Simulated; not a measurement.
# Li4Se8Ga4, a composed functional: a self-consistent calculation at fixed positions

Program: an electronic-structure code (development build), plane waves with its own PAW datasets. The cell is a crystal's, with a point defect. It was generated, and needn't be a real material.

## Input

Lengths are in Å, energies in eV and positions fractional. Keys for the starting density, mixing and convergence are left out.

```yaml
crystal:
  lattice:
    - [6.850635, -0.064889, 0.050238]
    - [-0.078233, 8.352608, 0.003986]
    - [0.048054, 0.003163, 6.696373]
  atoms:
    - { symbol: Li, position: [0.408198, 0.876188, 0.105959] }
    - { symbol: Li, position: [0.572558, 0.112464, 0.622773] }
    - { symbol: Li, position: [0.077009, 0.383734, 0.618587] }
    - { symbol: Se, position: [0.909067, 0.610954, 0.122098] }
    - { symbol: Li, position: [0.921556, 0.641247, 0.511848] }
    - { symbol: Se, position: [0.085495, 0.367684, 0.012137] }
    - { symbol: Se, position: [0.59339, 0.14028, 0.019865] }
    - { symbol: Se, position: [0.400173, 0.870722, 0.517991] }
    - { symbol: Se, position: [0.054457, 0.887107, 0.988217] }
    - { symbol: Se, position: [0.929888, 0.128071, 0.490111] }
    - { symbol: Se, position: [0.431733, 0.386531, 0.500765] }
    - { symbol: Se, position: [0.543966, 0.608208, 0.992481] }
    - { symbol: Ga, position: [0.075015, 0.875912, 0.625956] }
    - { symbol: Ga, position: [0.932034, 0.131789, 0.11279] }
    - { symbol: Ga, position: [0.430593, 0.38102, 0.126784] }
    - { symbol: Ga, position: [0.563825, 0.629215, 0.627562] }
kpoints:
  mp_grid: { grid: [3, 2, 3], shift: [0.0, 0.5, 0.5] }
magnetization:
  spin_polarized: false
scf:
  occupations: { method: fermi_dirac }
  lower_state_search: "off"
hamiltonian:
  pseudopotentials: { kind: paw }
  xc:
    exchange: { pbe: { weight: 1.0, kappa: 0.809, mu: 0.1569 } }
    correlation: lyp
basis:
  ecutwfc: 420
```

## Result

- Free energy: -59325.6236 eV per cell, -3707.8515 eV per atom (its zero depends on the PAW datasets)
- Energy extrapolated to zero smearing: -59325.5213 eV per cell
- Valence electrons: 192
- k-points at the start of the run: 9
- Spin: not polarised

Electrons near each atom are the smooth valence density's integral over a sphere (radii in Å: Li 1.40, Se 1.40, Ga 1.40). The spheres may overlap, only waves up to 11 Å⁻¹ are summed, and the values aren't ionic charges.

| Atom | Electrons |
|---|---|
| Li 1 | 2.69 |
| Li 2 | 2.76 |
| Li 3 | 2.67 |
| Se 4 | 14.92 |
| Li 5 | 2.78 |
| Se 6 | 15.13 |
| Se 7 | 15.10 |
| Se 8 | 15.14 |
| Se 9 | 15.10 |
| Se 10 | 15.07 |
| Se 11 | 15.10 |
| Se 12 | 15.22 |
| Ga 13 | 12.15 |
| Ga 14 | 12.24 |
| Ga 15 | 12.24 |
| Ga 16 | 12.10 |

Long-wave Fourier components of the smooth valence density, as the integral over the cell of the density times exp(-iG·r), in electrons:

| h k l | d, Å | Re | Im |
|---|---|---|---|
| 0 1 0 | 8.351 | -2.98 | -2.97 |
| 1 0 0 | 6.849 | 0.13 | -1.89 |
| 0 0 1 | 6.696 | 21.3 | -7.57 |
| 1 -1 0 | 5.346 | 25.8 | 2.34 |
| 1 1 0 | 5.248 | 32.8 | -1.77 |
| 0 1 1 | 5.227 | -32.5 | -1.06 |
| 0 1 -1 | 5.221 | 3.46 | -16.4 |
| 1 0 1 | 4.823 | 22.6 | 3.86 |
| 1 0 -1 | 4.754 | 10.4 | 18.8 |
| 1 -1 1 | 4.199 | -1.43 | -3.08 |
| 0 2 0 | 4.176 | 3.34 | 0.32 |
| 1 -1 -1 | 4.156 | -3.05 | -9.54 |
| 1 1 1 | 4.154 | -4.47 | 23.5 |
| 1 1 -1 | 4.107 | -24.9 | 5.50 |

This state isn't known to be the ground state.
